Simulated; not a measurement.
# Cu2FeSnS4, ωPBEh: a self-consistent calculation at fixed positions

Program: an electronic-structure code (development build), plane waves with its own PAW datasets. The cell is a known structure type with other elements put in, then strained and with its atoms displaced. It was generated, and needn't be a real material.

## Input

Lengths are in Å, energies in eV and positions fractional. Keys for the starting density, mixing and convergence are left out.

```yaml
crystal:
  lattice:
    - [0.003323, 5.402649, 0.006526]
    - [5.394399, 0.003323, 0.005452]
    - [2.69348, 2.696546, -5.326904]
  atoms:
    - { symbol: Cu, position: [0.781071, 0.262926, 0.460236] }
    - { symbol: Cu, position: [0.263085, 0.756135, 0.485684] }
    - { symbol: Fe, position: [0.992197, 0.02009, 0.012976] }
    - { symbol: Sn, position: [0.48814, 0.491402, 0.005602] }
    - { symbol: S, position: [0.135346, 0.155329, 0.232745] }
    - { symbol: S, position: [0.894325, 0.386574, 0.74778] }
    - { symbol: S, position: [0.60515, 0.618972, 0.259428] }
    - { symbol: S, position: [0.381744, 0.880597, 0.760895] }
kpoints:
  mp_grid: { grid: [2, 2, 2], shift: [0, 0, 0] }
magnetization:
  spin_polarized: false
scf:
  occupations: { method: fermi_dirac }
hamiltonian:
  pseudopotentials: { kind: paw }
  xc: wpbeh
basis:
  ecutwfc: 420
```

## Result

The hybrid ran on the mesh above. Its free energy and density were then corrected to a 4×4×4 mesh, by adding the change that a PBE run showed between the two meshes.

- Free energy: -27367.3629 eV per cell, -3420.9204 eV per atom (its zero depends on the PAW datasets)
- Valence electrons: 92
- k-points at the start of the run: 8
- Spin: not polarised

Electrons near each atom are the smooth valence density's integral over a sphere (radii in Å: Cu 1.40, Fe 1.40, Sn 1.40, S 1.32). The spheres may overlap, only waves up to 11 Å⁻¹ are summed, and the values aren't ionic charges.

| Atom | Electrons |
|---|---|
| Cu 1 | 18.75 |
| Cu 2 | 18.73 |
| Fe 3 | 15.52 |
| Sn 4 | 12.74 |
| S 5 | 5.82 |
| S 6 | 5.50 |
| S 7 | 5.59 |
| S 8 | 5.48 |

Long-wave Fourier components of the smooth valence density, as the integral over the cell of the density times exp(-iG·r), in electrons:

| h k l | d, Å | Re | Im |
|---|---|---|---|
| 0 0 1 | 5.333 | -8.12 | -7.26 |
| 1 0 0 | 4.824 | 4.46 | -1.33 |
| 0 1 0 | 4.818 | 1.19 | -2.82 |
| 1 0 1 | 4.815 | 3.64 | -0.76 |
| 0 1 1 | 4.810 | 0.63 | -2.88 |
| 1 1 1 | 3.820 | -10.1 | -1.29 |
| 1 -1 0 | 3.815 | -9.81 | 5.94 |
| 1 1 0 | 3.110 | 47.7 | -16.8 |
| 1 -1 -1 | 3.103 | 47.7 | 7.31 |
| 1 -1 1 | 3.102 | 49.8 | -7.47 |
| 1 1 2 | 3.101 | 49.8 | 13.0 |
| 1 0 -1 | 2.973 | -0.09 | 0.74 |
| 0 1 -1 | 2.971 | 7.10 | -2.63 |
| 1 0 2 | 2.967 | 0.23 | -2.34 |

This state isn't known to be the ground state. Spin polarisation was switched off, and a magnetic state may lie much lower.
